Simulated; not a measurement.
# Cr2F8Sr2, PBE: a self-consistent calculation at fixed positions

Program: an electronic-structure code (development build), plane waves with its own PAW datasets. The cell matches entry 1534091 of the Crystallography Open Database, at 0.972 times its volume per atom.

## Input

Lengths are in Å, energies in eV and positions fractional. Keys for the starting density, mixing and convergence are left out.

```yaml
crystal:
  lattice:
    - [0.0, 5.619468, 0.0]
    - [5.619468, 0.0, 0.0]
    - [2.809734, 2.809734, -5.408478]
  atoms:
    - { symbol: Cr, position: [0.5, 0.0, 0.0] }
    - { symbol: Cr, position: [0.0, 0.5, 0.0] }
    - { symbol: F, position: [0.8043, 0.3043, 0.752] }
    - { symbol: F, position: [0.3043, 0.4437, 0.752] }
    - { symbol: F, position: [0.4437, 0.9437, 0.752] }
    - { symbol: F, position: [0.9437, 0.8043, 0.752] }
    - { symbol: F, position: [0.6957, 0.5563, 0.248] }
    - { symbol: F, position: [0.1957, 0.6957, 0.248] }
    - { symbol: F, position: [0.0563, 0.1957, 0.248] }
    - { symbol: F, position: [0.5563, 0.0563, 0.248] }
    - { symbol: Sr, position: [0.25, 0.25, 0.5] }
    - { symbol: Sr, position: [0.75, 0.75, 0.5] }
kpoints:
  mp_grid: { grid: [4, 4, 4], shift: [0.0, 0.0, 0.5] }
magnetization:
  spin_polarized: false
scf:
  occupations: { method: fermi_dirac }
  lower_state_search: "off"
hamiltonian:
  pseudopotentials: { kind: paw }
  xc: pbe
basis:
  ecutwfc: 420
```

## Result

- Free energy: -20320.1122 eV per cell, -1693.3427 eV per atom (its zero depends on the PAW datasets)
- Energy extrapolated to zero smearing: -20319.6468 eV per cell
- Valence electrons: 104
- k-points at the start of the run: 11
- Spin: not polarised

Electrons near each atom are the smooth valence density's integral over a sphere (radii in Å: Cr 1.40, F 0.96, Sr 1.40). The spheres may overlap, only waves up to 11 Å⁻¹ are summed, and the values aren't ionic charges.

| Atom | Electrons |
|---|---|
| Cr 1 | 13.53 |
| Cr 2 | 13.53 |
| F 3 | 6.73 |
| F 4 | 6.73 |
| F 5 | 6.73 |
| F 6 | 6.73 |
| F 7 | 6.73 |
| F 8 | 6.73 |
| F 9 | 6.73 |
| F 10 | 6.73 |
| Sr 11 | 8.09 |
| Sr 12 | 8.09 |

Long-wave Fourier components of the smooth valence density, as its integral over the cell times exp(-iG·r), in electrons:

| h k l | d, Å | Re | Im |
|---|---|---|---|
| 0 0 1 | 5.409 | 9.77 | 0.00 |
| 1 1 1 | 3.974 | -18.2 | 0.00 |
| 1 -1 0 | 3.974 | -18.2 | 0.00 |
| 1 1 0 | 3.202 | -29.6 | 0.00 |
| 1 1 2 | 3.202 | -29.6 | 0.00 |
| 1 -1 1 | 3.202 | -29.6 | 0.00 |
| 1 -1 -1 | 3.202 | -29.6 | 0.00 |
| 0 2 1 | 2.810 | -0.68 | 0.00 |
| 2 0 1 | 2.810 | -0.68 | 0.00 |
| 0 0 2 | 2.704 | -15.7 | 0.00 |
| 0 2 0 | 2.493 | 8.79 | 0.00 |
| 0 2 2 | 2.493 | 8.79 | 0.00 |
| 2 0 0 | 2.493 | 8.79 | 0.00 |
| 2 0 2 | 2.493 | 8.79 | 0.00 |

This state isn't known to be the ground state.
